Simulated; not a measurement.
# InNSc3, LDA: a self-consistent calculation at fixed positions

Program: an electronic-structure code (development build), plane waves with its own PAW datasets. The cell is disordered. It was generated, and needn't be a real material.

## Input

Lengths are in Å, energies in eV and positions fractional. Keys for the starting density, mixing and convergence are left out.

```yaml
crystal:
  lattice:
    - [4.803839, 0.526163, -0.576374]
    - [-0.611257, 4.657568, 1.204592]
    - [-0.660337, -0.628691, 3.995596]
  atoms:
    - { symbol: In, position: [0.118212, 0.715474, 0.499311] }
    - { symbol: "N", position: [0.483344, 0.531349, 0.90043] }
    - { symbol: Sc, position: [0.498971, 0.990454, 0.98376] }
    - { symbol: Sc, position: [0.640042, 0.393744, 0.475702] }
    - { symbol: Sc, position: [0.050512, 0.267913, 0.13436] }
kpoints:
  mp_grid: { grid: [4, 4, 5], shift: [0.0, 0.0, 0.0] }
magnetization:
  spin_polarized: false
scf:
  occupations: { method: fermi_dirac }
  lower_state_search: "off"
hamiltonian:
  pseudopotentials: { kind: paw }
  xc: lda
basis:
  ecutwfc: 420
```

## Result

- Free energy: -12098.3046 eV per cell, -2419.6609 eV per atom (its zero depends on the PAW datasets)
- Energy extrapolated to zero smearing: -12098.2114 eV per cell
- Valence electrons: 51
- k-points at the start of the run: 42
- Spin: not polarised

Electrons near each atom are the smooth valence density's integral over a sphere (radii in Å: In 1.40, N 1.02, Sc 1.40). The spheres may overlap, only waves up to 11 Å⁻¹ are summed, and the values aren't ionic charges.

| Atom | Electrons |
|---|---|
| In 1 | 11.81 |
| N 2 | 4.71 |
| Sc 3 | 9.72 |
| Sc 4 | 9.88 |
| Sc 5 | 9.76 |

Long-wave Fourier components of the smooth valence density, as its integral over the cell times exp(-iG·r), in electrons:

| h k l | d, Å | Re | Im |
|---|---|---|---|
| 0 1 0 | 4.816 | -5.57 | -2.47 |
| 1 0 0 | 4.655 | -2.58 | -3.45 |
| 0 0 1 | 3.899 | -0.89 | -3.87 |
| 1 0 -1 | 3.530 | -6.87 | 5.93 |
| 1 -1 0 | 3.377 | -8.65 | -3.53 |
| 1 1 0 | 3.319 | 4.79 | -1.36 |
| 0 1 1 | 3.200 | 4.11 | -7.06 |
| 1 -1 -1 | 3.007 | 0.30 | 15.6 |
| 0 1 -1 | 2.886 | 14.8 | -6.49 |
| 1 1 -1 | 2.711 | -9.91 | -11.0 |
| 1 0 1 | 2.639 | -6.51 | -7.02 |
| 0 2 0 | 2.408 | -1.58 | 3.23 |
| 1 1 1 | 2.377 | -15.4 | -5.72 |
| 2 0 0 | 2.328 | 11.1 | -12.8 |

This state isn't known to be the ground state.
